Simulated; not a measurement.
# Ta6S8, r2SCAN: a self-consistent calculation at fixed positions

Program: an electronic-structure code (development build), plane waves with its own PAW datasets. The cell is a known structure type with other elements put in, at an estimated volume. It was generated, and needn't be a real material.

## Input

Lengths are in Å, energies in eV and positions fractional. Keys for the starting density, mixing and convergence are left out.

```yaml
crystal:
  lattice:
    - [9.483263, 0.0, 0.0]
    - [-4.741632, 8.212747, 0.0]
    - [0.0, 0.0, 3.435837]
  atoms:
    - { symbol: Ta, position: [0.4874, 0.1216, 0.25] }
    - { symbol: Ta, position: [0.3658, 0.4874, 0.75] }
    - { symbol: Ta, position: [0.8784, 0.3658, 0.25] }
    - { symbol: Ta, position: [0.5126, 0.8784, 0.75] }
    - { symbol: Ta, position: [0.6342, 0.5126, 0.25] }
    - { symbol: Ta, position: [0.1216, 0.6342, 0.75] }
    - { symbol: S, position: [0.3474, 0.2971, 0.25] }
    - { symbol: S, position: [0.0503, 0.3474, 0.75] }
    - { symbol: S, position: [0.7029, 0.0503, 0.25] }
    - { symbol: S, position: [0.6526, 0.7029, 0.75] }
    - { symbol: S, position: [0.9497, 0.6526, 0.25] }
    - { symbol: S, position: [0.2971, 0.9497, 0.75] }
    - { symbol: S, position: [0.3333, 0.6666, 0.25] }
    - { symbol: S, position: [0.6667, 0.3333, 0.75] }
kpoints:
  mp_grid: { grid: [3, 3, 5], shift: [0.0, 0.0, 0.0] }
magnetization:
  spin_polarized: false
scf:
  occupations: { method: methfessel_paxton, width: 0.0121 }
  lower_state_search: "off"
hamiltonian:
  pseudopotentials: { kind: paw }
  xc: r2scan
basis:
  ecutwfc: 500
```

## Result

- Free energy: -66928.1877 eV per cell, -4780.5848 eV per atom (its zero depends on the PAW datasets)
- Energy extrapolated to zero smearing: -66928.1876 eV per cell
- Valence electrons: 126
- k-points at the start of the run: 15
- Spin: not polarised

Electrons near each atom are the smooth valence density's integral over a sphere (radii in Å: Ta 1.40, S 1.32). The spheres may overlap, only waves up to 11 Å⁻¹ are summed, and the values aren't ionic charges.

| Atom | Electrons |
|---|---|
| Ta 1 | 11.43 |
| Ta 2 | 11.43 |
| Ta 3 | 11.43 |
| Ta 4 | 11.43 |
| Ta 5 | 11.43 |
| Ta 6 | 11.43 |
| S 7 | 5.64 |
| S 8 | 5.64 |
| S 9 | 5.64 |
| S 10 | 5.64 |
| S 11 | 5.64 |
| S 12 | 5.64 |
| S 13 | 5.79 |
| S 14 | 5.79 |

Long-wave Fourier components of the smooth valence density, as its integral over the cell times exp(-iG·r), in electrons:

| h k l | d, Å | Re | Im |
|---|---|---|---|
| 0 1 0 | 8.213 | -26.3 | 0.00 |
| 1 -1 0 | 8.213 | -26.3 | 0.00 |
| 1 0 0 | 8.213 | -26.3 | 0.00 |
| 1 -2 0 | 4.742 | -6.15 | -0.01 |
| 1 1 0 | 4.742 | -6.15 | 0.00 |
| 2 -1 0 | 4.742 | -6.15 | 0.00 |
| 0 2 0 | 4.106 | 9.71 | 0.00 |
| 2 -2 0 | 4.106 | 9.71 | 0.00 |
| 2 0 0 | 4.106 | 9.71 | 0.00 |
| 0 1 1 | 3.170 | -16.6 | 0.00 |
| 0 1 -1 | 3.170 | 16.6 | 0.00 |
| 1 -1 1 | 3.170 | -16.6 | 0.00 |
| 1 -1 -1 | 3.170 | 16.6 | 0.00 |
| 1 0 1 | 3.170 | 16.6 | 0.00 |

This state isn't known to be the ground state.
